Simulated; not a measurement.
# Ca4Bi2As4, r2SCAN: a self-consistent calculation at fixed positions

Program: an electronic-structure code (development build), plane waves with its own PAW datasets. The cell is a known structure type with other elements put in, then strained and with its atoms displaced. It was generated, and needn't be a real material.

## Input

Lengths are in Å, energies in eV and positions fractional. Keys for the starting density, mixing and convergence are left out.

```yaml
crystal:
  lattice:
    - [4.548801, 0.034253, 0.044958]
    - [2.208905, -8.589423, -0.011048]
    - [-0.074389, -0.029012, -7.418151]
  atoms:
    - { symbol: Ca, position: [0.282044, 0.390091, 0.417849] }
    - { symbol: Ca, position: [0.676029, 0.597802, 0.914928] }
    - { symbol: Ca, position: [0.462519, 0.076317, 0.764599] }
    - { symbol: Ca, position: [0.533368, 0.945185, 0.273906] }
    - { symbol: Bi, position: [0.114413, 0.809248, 0.593546] }
    - { symbol: Bi, position: [0.900492, 0.181864, 0.102276] }
    - { symbol: As, position: [0.04978, 0.87519, 0.991769] }
    - { symbol: As, position: [0.949895, 0.120981, 0.485139] }
    - { symbol: As, position: [0.33572, 0.362741, 0.995289] }
    - { symbol: As, position: [0.6836, 0.626917, 0.500875] }
kpoints:
  mp_grid: { grid: [4, 2, 3], shift: [0.0, 0.0, 0.0] }
magnetization:
  spin_polarized: false
scf:
  occupations: { method: fermi_dirac }
  lower_state_search: "off"
hamiltonian:
  pseudopotentials: { kind: paw }
  xc: r2scan
basis:
  ecutwfc: 500
```

## Result

- Free energy: -51573.7650 eV per cell, -5157.3765 eV per atom (its zero depends on the PAW datasets)
- Energy extrapolated to zero smearing: -51573.6771 eV per cell
- Valence electrons: 130
- k-points at the start of the run: 14
- Spin: not polarised

Electrons near each atom are the smooth valence density's integral over a sphere (radii in Å: Ca 1.40, Bi 1.40, As 1.40). The spheres may overlap, only waves up to 11 Å⁻¹ are summed, and the values aren't ionic charges.

| Atom | Electrons |
|---|---|
| Ca 1 | 8.33 |
| Ca 2 | 8.32 |
| Ca 3 | 8.40 |
| Ca 4 | 8.42 |
| Bi 5 | 12.86 |
| Bi 6 | 12.90 |
| As 7 | 14.05 |
| As 8 | 14.13 |
| As 9 | 14.07 |
| As 10 | 14.04 |

Long-wave Fourier components of the smooth valence density, as its integral over the cell times exp(-iG·r), in electrons:

| h k l | d, Å | Re | Im |
|---|---|---|---|
| 0 1 0 | 8.606 | 14.0 | -1.72 |
| 0 0 1 | 7.417 | -0.97 | -0.48 |
| 0 1 1 | 5.639 | -12.4 | -13.7 |
| 0 1 -1 | 5.597 | 12.5 | -9.75 |
| 1 0 0 | 4.413 | 10.4 | -0.88 |
| 1 1 0 | 4.381 | 14.1 | 0.18 |
| 0 2 0 | 4.303 | -3.01 | -1.95 |
| 1 0 -1 | 3.828 | -6.53 | -5.28 |
| 1 1 -1 | 3.800 | 4.94 | 13.9 |
| 1 0 1 | 3.758 | 2.36 | -9.70 |
| 1 1 1 | 3.744 | -0.25 | 14.3 |
| 0 2 1 | 3.734 | 5.04 | 21.6 |
| 0 2 -1 | 3.710 | -6.61 | 23.5 |
| 0 0 2 | 3.708 | 45.6 | 0.26 |

This state isn't known to be the ground state.
